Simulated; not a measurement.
# IrBaF3, revPBE: a self-consistent calculation at fixed positions

Program: an electronic-structure code (development build), plane waves with its own PAW datasets. The cell is a known structure type with other elements put in, at an estimated volume. It was generated, and needn't be a real material.

## Input

Lengths are in Å, energies in eV and positions fractional. Keys for the starting density, mixing and convergence are left out.

```yaml
crystal:
  lattice:
    - [4.293512, 0.0, 0.0]
    - [0.0, 4.293512, 0.0]
    - [0.0, 0.0, 4.293512]
  atoms:
    - { symbol: Ir, position: [0.0, 0.0, 0.0] }
    - { symbol: Ba, position: [0.5, 0.5, 0.5] }
    - { symbol: F, position: [0.5, 0.0, 0.0] }
    - { symbol: F, position: [0.0, 0.5, 0.0] }
    - { symbol: F, position: [0.0, 0.0, 0.5] }
kpoints:
  mp_grid: { grid: [4, 4, 4], shift: [0.0, 0.0, 0.0] }
magnetization:
  spin_polarized: false
scf:
  occupations: { method: gaussian, width: 0.0248 }
  lower_state_search: "off"
hamiltonian:
  pseudopotentials: { kind: paw }
  xc: revpbe
basis:
  ecutwfc: 420
```

## Result

- Free energy: -20329.8164 eV per cell, -4065.9633 eV per atom (its zero depends on the PAW datasets)
- Energy extrapolated to zero smearing: -20329.8140 eV per cell
- Valence electrons: 48
- k-points at the start of the run: 10
- Spin: not polarised

Electrons near each atom are the smooth valence density's integral over a sphere (radii in Å: Ir 1.40, Ba 1.40, F 0.96). The spheres may overlap, only waves up to 11 Å⁻¹ are summed, and the values aren't ionic charges.

| Atom | Electrons |
|---|---|
| Ir 1 | 16.04 |
| Ba 2 | 7.31 |
| F 3 | 6.72 |
| F 4 | 6.72 |
| F 5 | 6.72 |

Long-wave Fourier components of the smooth valence density, as its integral over the cell times exp(-iG·r), in electrons:

| h k l | d, Å | Re | Im |
|---|---|---|---|
| 0 0 1 | 4.293 | 13.6 | 0.00 |
| 0 1 0 | 4.293 | 13.6 | 0.00 |
| 1 0 0 | 4.293 | 13.6 | 0.00 |
| 0 1 1 | 3.036 | 8.14 | 0.00 |
| 0 1 -1 | 3.036 | 8.14 | 0.00 |
| 1 0 1 | 3.036 | 8.14 | 0.00 |
| 1 0 -1 | 3.036 | 8.14 | 0.00 |
| 1 1 0 | 3.036 | 8.14 | 0.00 |
| 1 -1 0 | 3.036 | 8.14 | 0.00 |
| 1 1 1 | 2.479 | -8.65 | 0.00 |
| 1 1 -1 | 2.479 | -8.65 | 0.00 |
| 1 -1 1 | 2.479 | -8.65 | 0.00 |
| 1 -1 -1 | 2.479 | -8.65 | 0.00 |
| 0 0 2 | 2.147 | 20.6 | 0.00 |

This state isn't known to be the ground state.
